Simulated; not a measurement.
# P3O8K, r2SCAN: a self-consistent calculation at fixed positions

Program: an electronic-structure code (development build), plane waves with its own PAW datasets. The cell is a known structure type with other elements put in, at an estimated volume, with no exact symmetry. It was generated, and needn't be a real material.

## Input

Lengths are in Å, energies in eV and positions fractional. Keys for the starting density, mixing and convergence are left out.

```yaml
crystal:
  lattice:
    - [4.46991888, 2.78023698, 0.01375317]
    - [4.57799169, -2.94955825, -0.01517053]
    - [0.70518173, -0.05347056, -8.00469388]
  atoms:
    - { symbol: P, position: [0.623986, 0.623346, 0.706837] }
    - { symbol: P, position: [0.379084, 0.390549, 0.286573] }
    - { symbol: O, position: [0.227787, 0.211487, 0.449268] }
    - { symbol: O, position: [0.795309, 0.768332, 0.551512] }
    - { symbol: P, position: [0.014088, 0.990083, 0.50874] }
    - { symbol: K, position: [0.000877, 0.989054, 0.993549] }
    - { symbol: O, position: [0.274475, 0.755431, 0.683701] }
    - { symbol: O, position: [0.220085, 0.729287, 0.330063] }
    - { symbol: O, position: [0.736188, 0.236961, 0.321255] }
    - { symbol: O, position: [0.77159, 0.257125, 0.675111] }
    - { symbol: O, position: [0.679119, 0.695956, 0.906505] }
    - { symbol: O, position: [0.309967, 0.317074, 0.100945] }
kpoints:
  mp_grid: { grid: [4, 4, 3], shift: [0.0, 0.5, 0.5] }
magnetization:
  spin_polarized: false
scf:
  occupations: { method: fermi_dirac }
  lower_state_search: "off"
hamiltonian:
  pseudopotentials: { kind: paw }
  xc: r2scan
total_charge: -2
basis:
  ecutwfc: 500
```

## Result

- Free energy: -8358.5549 eV per cell, -696.5462 eV per atom (its zero depends on the PAW datasets)
- Energy extrapolated to zero smearing: -8358.5547 eV per cell
- Valence electrons: 74
- k-points at the start of the run: 24
- Spin: not polarised

Electrons near each atom are the smooth valence density's integral over a sphere (radii in Å: P 1.39, O 0.95, K 1.40). The spheres may overlap, only waves up to 11 Å⁻¹ are summed, and the values aren't ionic charges.

| Atom | Electrons |
|---|---|
| P 1 | 6.12 |
| P 2 | 6.34 |
| O 3 | 5.64 |
| O 4 | 5.67 |
| P 5 | 4.70 |
| K 6 | 7.82 |
| O 7 | 5.77 |
| O 8 | 5.73 |
| O 9 | 5.70 |
| O 10 | 5.66 |
| O 11 | 5.63 |
| O 12 | 5.69 |

Long-wave Fourier components of the smooth valence density, as its integral over the cell times exp(-iG·r), in electrons:

| h k l | d, Å | Re | Im |
|---|---|---|---|
| 0 0 1 | 8.004 | -10.0 | 0.44 |
| 0 1 0 | 4.915 | 2.86 | 1.03 |
| 1 0 0 | 4.755 | 3.81 | -0.43 |
| 1 1 0 | 4.504 | 13.0 | 1.08 |
| 0 1 1 | 4.298 | -12.9 | 1.23 |
| 1 0 1 | 4.158 | -13.1 | 0.26 |
| 0 1 -1 | 4.087 | 12.2 | -0.40 |
| 1 1 1 | 4.081 | 9.56 | 0.59 |
| 1 0 -1 | 4.022 | 10.5 | 0.22 |
| 0 0 2 | 4.002 | 3.72 | 0.31 |
| 1 1 -1 | 3.786 | -12.9 | -0.43 |
| 0 1 2 | 3.193 | 6.92 | 1.82 |
| 1 1 2 | 3.131 | -9.72 | 0.46 |
| 1 0 2 | 3.121 | 7.80 | 0.07 |

This state isn't known to be the ground state.
